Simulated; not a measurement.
# CrAlF5, a composed functional: a self-consistent calculation at fixed positions

Program: an electronic-structure code (development build), plane waves with its own PAW datasets. The cell is a known structure type with other elements put in, at an estimated volume. It was generated, and needn't be a real material.

## Input

Lengths are in Å, energies in eV and positions fractional. Keys for the starting density, mixing and convergence are left out.

```yaml
crystal:
  lattice:
    - [0.0, 0.0, 3.525485]
    - [3.616035, -3.046365, 1.762743]
    - [3.616035, 3.046365, -1.762743]
  atoms:
    - { symbol: Cr, position: [0.0, 0.0, 0.0] }
    - { symbol: Al, position: [0.0, 0.5, 0.5] }
    - { symbol: F, position: [0.0, 0.74, 0.74] }
    - { symbol: F, position: [0.0, 0.26, 0.26] }
    - { symbol: F, position: [0.5, 0.5, 0.5] }
    - { symbol: F, position: [0.71, 0.79, 0.21] }
    - { symbol: F, position: [0.29, 0.21, 0.79] }
kpoints:
  mp_grid: { grid: [4, 2, 2], shift: [0, 0, 0] }
magnetization:
  spin_polarized: false
scf:
  occupations: { method: fermi_dirac, width: 0.112 }
hamiltonian:
  pseudopotentials: { kind: paw }
  xc:
    exchange: hjs_pbesol
    correlation: pbesol
    exx: { coeff: 0.324, omega: 0.259 }
basis:
  ecutwfc: 420
```

## Result

The hybrid ran on the mesh above. Its free energy and density were then corrected to a 6×4×4 mesh, by adding the change that a PBEsol run showed between the two meshes.

- Free energy: -7910.9512 eV per cell, -1130.1359 eV per atom (its zero depends on the PAW datasets)
- Valence electrons: 52
- k-points at the start of the run: 9
- Spin: not polarised

Electrons near each atom are the smooth valence density's integral over a sphere (radii in Å: Cr 1.40, Al 1.40, F 0.96). The spheres may overlap, only waves up to 11 Å⁻¹ are summed, and the values aren't ionic charges.

| Atom | Electrons |
|---|---|
| Cr 1 | 13.51 |
| Al 2 | 5.63 |
| F 3 | 6.87 |
| F 4 | 6.87 |
| F 5 | 6.89 |
| F 6 | 6.83 |
| F 7 | 6.83 |

Long-wave Fourier components of the smooth valence density, as its integral over the cell times exp(-iG·r), in electrons:

| h k l | d, Å | Re | Im |
|---|---|---|---|
| 0 0 1 | 4.660 | 6.11 | 0.00 |
| 0 1 0 | 4.660 | 6.11 | 0.00 |
| 0 1 1 | 3.616 | 17.0 | 0.00 |
| 1 0 -1 | 3.169 | 2.75 | 0.00 |
| 1 1 0 | 3.169 | 2.75 | 0.00 |
| 1 0 0 | 3.051 | 12.6 | 0.00 |
| 1 1 -1 | 3.051 | 12.6 | 0.00 |
| 0 1 -1 | 3.046 | 16.8 | 0.00 |
| 1 0 -2 | 2.332 | -8.36 | 0.00 |
| 1 2 0 | 2.332 | -8.36 | 0.00 |
| 1 -1 -1 | 2.332 | -8.36 | 0.00 |
| 1 1 1 | 2.332 | -8.36 | 0.00 |
| 0 0 2 | 2.330 | -4.93 | 0.00 |
| 0 2 0 | 2.330 | -4.93 | 0.00 |

A later search on this cell and these settings reached a state 40 meV per atom lower, so the state above isn't the ground state.
